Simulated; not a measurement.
# Se7Tl5Fe2P, a composed functional: a self-consistent calculation at fixed positions

Program: an electronic-structure code (development build), plane waves with its own PAW datasets. The cell is a stack of two films. It was generated, and needn't be a real material.

## Input

Lengths are in Å, energies in eV and positions fractional. Keys for the starting density, mixing and convergence are left out.

```yaml
crystal:
  lattice:
    - [6.063755, -0.112248, 0.073753]
    - [-1.812647, -5.505198, 0.003756]
    - [0.142782, -0.061049, 11.734207]
  atoms:
    - { symbol: Se, position: [0.217396, 0.334605, 0.44855] }
    - { symbol: Se, position: [0.827425, 0.114536, 0.23819] }
    - { symbol: Tl, position: [0.307269, 0.905401, 0.279236] }
    - { symbol: Tl, position: [0.765381, 0.59368, 0.404364] }
    - { symbol: Fe, position: [0.720082, 0.856043, 0.089856] }
    - { symbol: Fe, position: [0.745086, 0.31967, 0.09492] }
    - { symbol: Se, position: [0.082335, 0.758465, 0.05365] }
    - { symbol: Se, position: [0.461908, 0.438181, 0.133963] }
    - { symbol: Tl, position: [0.068412, 0.149078, 0.651549] }
    - { symbol: Tl, position: [0.569433, 0.018153, 0.825716] }
    - { symbol: Tl, position: [0.705395, 0.52125, 0.630699] }
    - { symbol: Se, position: [0.352217, 0.41015, 0.861533] }
    - { symbol: Se, position: [0.183279, 0.668382, 0.571138] }
    - { symbol: Se, position: [0.966887, 0.774978, 0.863607] }
    - { symbol: P, position: [0.035, 0.48179, 0.898921] }
kpoints:
  mp_grid: { grid: [3, 3, 2], shift: [0.0, 0.0, 0.5] }
magnetization:
  spin_polarized: false
scf:
  occupations: { method: fermi_dirac, width: 0.0118 }
  lower_state_search: "off"
hamiltonian:
  pseudopotentials: { kind: paw }
  xc: { exchange: slater, correlation: pbe }
basis:
  ecutwfc: 420
```

## Result

- Free energy: -102158.3984 eV per cell, -6810.5599 eV per atom (its zero depends on the PAW datasets)
- Energy extrapolated to zero smearing: -102158.3926 eV per cell
- Valence electrons: 214
- k-points at the start of the run: 9
- Spin: not polarised

Electrons near each atom are the smooth valence density's integral over a sphere (radii in Å: Se 1.40, Tl 1.40, Fe 1.40, P 1.39). The spheres may overlap, only waves up to 11 Å⁻¹ are summed, and the values aren't ionic charges.

| Atom | Electrons |
|---|---|
| Se 1 | 14.86 |
| Se 2 | 15.06 |
| Tl 3 | 11.13 |
| Tl 4 | 11.20 |
| Fe 5 | 15.54 |
| Fe 6 | 15.96 |
| Se 7 | 15.05 |
| Se 8 | 15.08 |
| Tl 9 | 11.27 |
| Tl 10 | 11.15 |
| Tl 11 | 11.26 |
| Se 12 | 15.07 |
| Se 13 | 14.87 |
| Se 14 | 15.49 |
| P 15 | 5.37 |

Long-wave Fourier components of the smooth valence density, as its integral over the cell times exp(-iG·r), in electrons:

| h k l | d, Å | Re | Im |
|---|---|---|---|
| 0 0 1 | 11.731 | 25.0 | -10.2 |
| 0 0 2 | 5.866 | 7.22 | -20.8 |
| 1 0 0 | 5.793 | 14.0 | 5.57 |
| 0 1 0 | 5.538 | -20.0 | 7.11 |
| 1 0 1 | 5.249 | 10.4 | 34.2 |
| 1 0 -1 | 5.141 | -28.7 | 16.2 |
| 0 1 1 | 5.026 | 5.03 | 0.01 |
| 0 1 -1 | 4.990 | 20.1 | 18.6 |
| 1 -1 0 | 4.767 | 11.7 | -8.48 |
| 1 -1 1 | 4.437 | 4.61 | -2.70 |
| 1 -1 -1 | 4.396 | -8.63 | -15.4 |
| 1 0 2 | 4.177 | 36.1 | -12.2 |
| 1 0 -2 | 4.069 | -7.91 | -11.9 |
| 0 1 2 | 4.046 | -31.3 | 20.2 |

This state isn't known to be the ground state.
